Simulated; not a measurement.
# OsNaLi2, PBE with spin-orbit coupling: a self-consistent calculation at fixed positions

Program: an electronic-structure code (development build), plane waves with its own PAW datasets. The cell is a known structure type with other elements put in, at an estimated volume. It was generated, and needn't be a real material.

## Input

Lengths are in Å, energies in eV and positions fractional. Keys for the starting density, mixing and convergence are left out.

```yaml
crystal:
  lattice:
    - [1.87408284, 3.24600435, 0.0]
    - [-1.87408284, 3.24600435, 0.0]
    - [0.0, 0.0, 4.72371613]
  atoms:
    - { symbol: Os, position: [0.0, 0.0, 0.0], spin: 2, spin_axis: [0.5, 0.86603, 0.0] }
    - { symbol: Na, position: [0.0, 0.0, 0.5] }
    - { symbol: Li, position: [0.3333, 0.3334, 0.0] }
    - { symbol: Li, position: [0.6666, 0.6667, 0.0] }
kpoints:
  mp_grid: { grid: [6, 6, 4], shift: [0.0, 0.0, 0.5] }
magnetization:
  noncollinear: true
  spin_orbit: true
scf:
  occupations: { method: fermi_dirac, width: 0.0773 }
hamiltonian:
  pseudopotentials: { kind: paw_fr }
  xc: pbe
basis:
  ecutwfc: 420
```

## Result

- Free energy: -13302.2164 eV per cell, -3325.5541 eV per atom (its zero depends on the PAW datasets)
- Energy extrapolated to zero smearing: -13302.1859 eV per cell
- Valence electrons: 31
- k-points at the start of the run: 80
- Spin: spinor wavefunctions
- Total spin moment of the cell: about (0.1, 0.9, 0.0) μB

Electrons near each atom are the smooth valence density's integral over a sphere (radii in Å: Os 1.40, Na 1.40, Li 1.40). The spheres may overlap, only waves up to 11 Å⁻¹ are summed, and the values aren't ionic charges. The spin moments are the program's own, under a smooth weight round each atom that overlaps its neighbours', so an atom can show some of a neighbour's spin and they needn't add up to the total.

| Atom | Electrons | Spin moment (x, y, z), μB |
|---|---|---|
| Os 1 | 15.17 | 0.07, 0.66, 0.00 |
| Na 2 | 8.80 | 0.01, 0.07, 0.00 |
| Li 3 | 4.47 | 0.01, 0.09, 0.00 |
| Li 4 | 4.47 | 0.01, 0.09, 0.00 |

Long-wave Fourier components of the smooth valence density, as its integral over the cell times exp(-iG·r), in electrons:

| h k l | d, Å | Re | Im |
|---|---|---|---|
| 0 0 1 | 4.724 | 9.85 | 0.00 |
| 0 1 0 | 3.246 | 14.8 | 0.00 |
| 1 0 0 | 3.246 | 14.8 | 0.00 |
| 1 1 0 | 3.246 | 14.8 | 0.00 |
| 0 0 2 | 2.362 | 16.0 | 0.00 |
| 0 1 2 | 1.910 | 8.39 | 0.00 |
| 0 1 -2 | 1.910 | 8.39 | 0.00 |
| 1 0 2 | 1.910 | 8.39 | 0.00 |
| 1 0 -2 | 1.910 | 8.39 | 0.00 |
| 1 1 2 | 1.910 | 8.39 | 0.00 |
| 1 1 -2 | 1.910 | 8.39 | 0.00 |
| 1 -1 0 | 1.874 | 12.3 | 0.00 |
| 1 2 0 | 1.874 | 12.3 | 0.00 |
| 2 1 0 | 1.874 | 12.3 | 0.00 |

This state isn't known to be the ground state.
